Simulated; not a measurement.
# CrBr2, a composed functional: a self-consistent calculation at fixed positions

Program: an electronic-structure code (development build), plane waves with its own PAW datasets. The cell is a known structure type with other elements put in, then strained and with its atoms displaced. It was generated, and needn't be a real material.

## Input

Lengths are in Å, energies in eV and positions fractional. Keys for the starting density, mixing and convergence are left out.

```yaml
crystal:
  lattice:
    - [3.669321, -0.095001, 0.084476]
    - [-1.916934, 3.134856, 0.007036]
    - [-1.720174, 1.1722, 6.037549]
  atoms:
    - { symbol: Cr, position: [0.02159, 0.037738, 0.955254] }
    - { symbol: Br, position: [0.233894, 0.783129, 0.696953] }
    - { symbol: Br, position: [0.75908, 0.207697, 0.259198] }
kpoints:
  mp_grid: { grid: [6, 6, 3], shift: [0.0, 0.0, 0.0] }
magnetization:
  spin_polarized: false
scf:
  occupations: { method: fermi_dirac }
  lower_state_search: "off"
hamiltonian:
  pseudopotentials: { kind: paw }
  xc: { exchange: rpw86, correlation: pbe }
basis:
  ecutwfc: 420
```

## Result

- Free energy: -9036.3150 eV per cell, -3012.1050 eV per atom (its zero depends on the PAW datasets)
- Energy extrapolated to zero smearing: -9036.2093 eV per cell
- Valence electrons: 28
- k-points at the start of the run: 56
- Spin: not polarised

Electrons near each atom are the smooth valence density's integral over a sphere (radii in Å: Cr 1.40, Br 1.40). The spheres may overlap, only waves up to 11 Å⁻¹ are summed, and the values aren't ionic charges.

| Atom | Electrons |
|---|---|
| Cr 1 | 12.95 |
| Br 2 | 6.11 |
| Br 3 | 6.05 |

Long-wave Fourier components of the smooth valence density, as its integral over the cell times exp(-iG·r), in electrons:

| h k l | d, Å | Re | Im |
|---|---|---|---|
| 0 0 1 | 6.056 | 9.77 | 3.10 |
| 1 -1 -1 | 3.163 | 8.74 | -1.63 |
| 1 -1 0 | 3.063 | 3.81 | 1.02 |
| 1 0 0 | 3.063 | 9.85 | -1.27 |
| 0 0 2 | 3.028 | 2.72 | 3.61 |
| 0 1 0 | 3.023 | 10.5 | -2.18 |
| 0 1 1 | 2.950 | 3.83 | -0.51 |
| 1 0 -1 | 2.865 | 3.16 | -3.12 |
| 1 0 1 | 2.618 | 12.4 | 1.89 |
| 1 -1 -2 | 2.600 | 11.5 | -4.91 |
| 0 1 -1 | 2.512 | 10.5 | -4.48 |
| 1 -1 1 | 2.442 | 9.14 | 3.25 |
| 0 1 2 | 2.391 | 7.92 | 2.66 |
| 1 0 -2 | 2.285 | 6.59 | -5.11 |

This state isn't known to be the ground state.
